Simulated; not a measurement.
# Fe2C2O6, PBEsol: a self-consistent calculation at fixed positions

Program: an electronic-structure code (development build), plane waves with its own PAW datasets. The cell matches entry 9014204 of the Crystallography Open Database, at 1.002 times its volume per atom.

## Input

Lengths are in Å, energies in eV and positions fractional. Keys for the starting density, mixing and convergence are left out.

```yaml
crystal:
  lattice:
    - [2.18069738, 1.25902998, 4.20994687]
    - [-2.18069738, 1.25902998, 4.20994687]
    - [0.0, -2.51804996, 4.20994687]
  atoms:
    - { symbol: Fe, position: [0.0, 0.0, 0.0] }
    - { symbol: Fe, position: [0.5, 0.5, 0.5] }
    - { symbol: C, position: [0.25, 0.25, 0.25] }
    - { symbol: C, position: [0.75, 0.75, 0.75] }
    - { symbol: O, position: [0.5401, 0.9599, 0.25] }
    - { symbol: O, position: [0.25, 0.5401, 0.9599] }
    - { symbol: O, position: [0.9599, 0.25, 0.5401] }
    - { symbol: O, position: [0.4599, 0.0401, 0.75] }
    - { symbol: O, position: [0.75, 0.4599, 0.0401] }
    - { symbol: O, position: [0.0401, 0.75, 0.4599] }
kpoints:
  mp_grid: { grid: [5, 5, 5], shift: [0.5, 0.5, 0.5] }
magnetization:
  spin_polarized: false
scf:
  occupations: { method: gaussian, width: 0.0208 }
  lower_state_search: "off"
hamiltonian:
  pseudopotentials: { kind: paw }
  xc: pbesol
total_charge: 2
basis:
  ecutwfc: 420
```

## Result

- Free energy: -12779.2730 eV per cell, -1277.9273 eV per atom (its zero depends on the PAW datasets)
- Energy extrapolated to zero smearing: -12779.2726 eV per cell
- Valence electrons: 74
- k-points at the start of the run: 19
- Spin: not polarised

Electrons near each atom are the smooth valence density's integral over a sphere (radii in Å: Fe 1.40, C 1.06, O 0.95). The spheres may overlap, only waves up to 11 Å⁻¹ are summed, and the values aren't ionic charges.

| Atom | Electrons |
|---|---|
| Fe 1 | 17.07 |
| Fe 2 | 17.07 |
| C 3 | 6.11 |
| C 4 | 6.11 |
| O 5 | 5.99 |
| O 6 | 5.99 |
| O 7 | 5.99 |
| O 8 | 5.99 |
| O 9 | 5.99 |
| O 10 | 5.99 |

Long-wave Fourier components of the smooth valence density, as its integral over the cell times exp(-iG·r), in electrons:

| h k l | d, Å | Re | Im |
|---|---|---|---|
| 0 1 1 | 3.241 | 14.6 | 0.00 |
| 1 0 1 | 3.241 | 14.6 | 0.00 |
| 1 1 0 | 3.241 | 14.6 | 0.00 |
| 1 1 2 | 2.422 | 26.4 | 0.00 |
| 1 2 1 | 2.422 | 26.4 | 0.00 |
| 2 1 1 | 2.422 | 26.4 | 0.00 |
| 0 1 -1 | 2.181 | 11.4 | 0.00 |
| 1 0 -1 | 2.181 | 11.4 | 0.00 |
| 1 -1 0 | 2.181 | 11.4 | 0.00 |
| 2 2 2 | 2.105 | -4.05 | 0.00 |
| 0 1 2 | 1.936 | -13.8 | 0.00 |
| 1 0 2 | 1.936 | 13.8 | 0.00 |
| 0 2 1 | 1.936 | 13.8 | 0.00 |
| 1 2 0 | 1.936 | -13.8 | 0.00 |

This state isn't known to be the ground state.
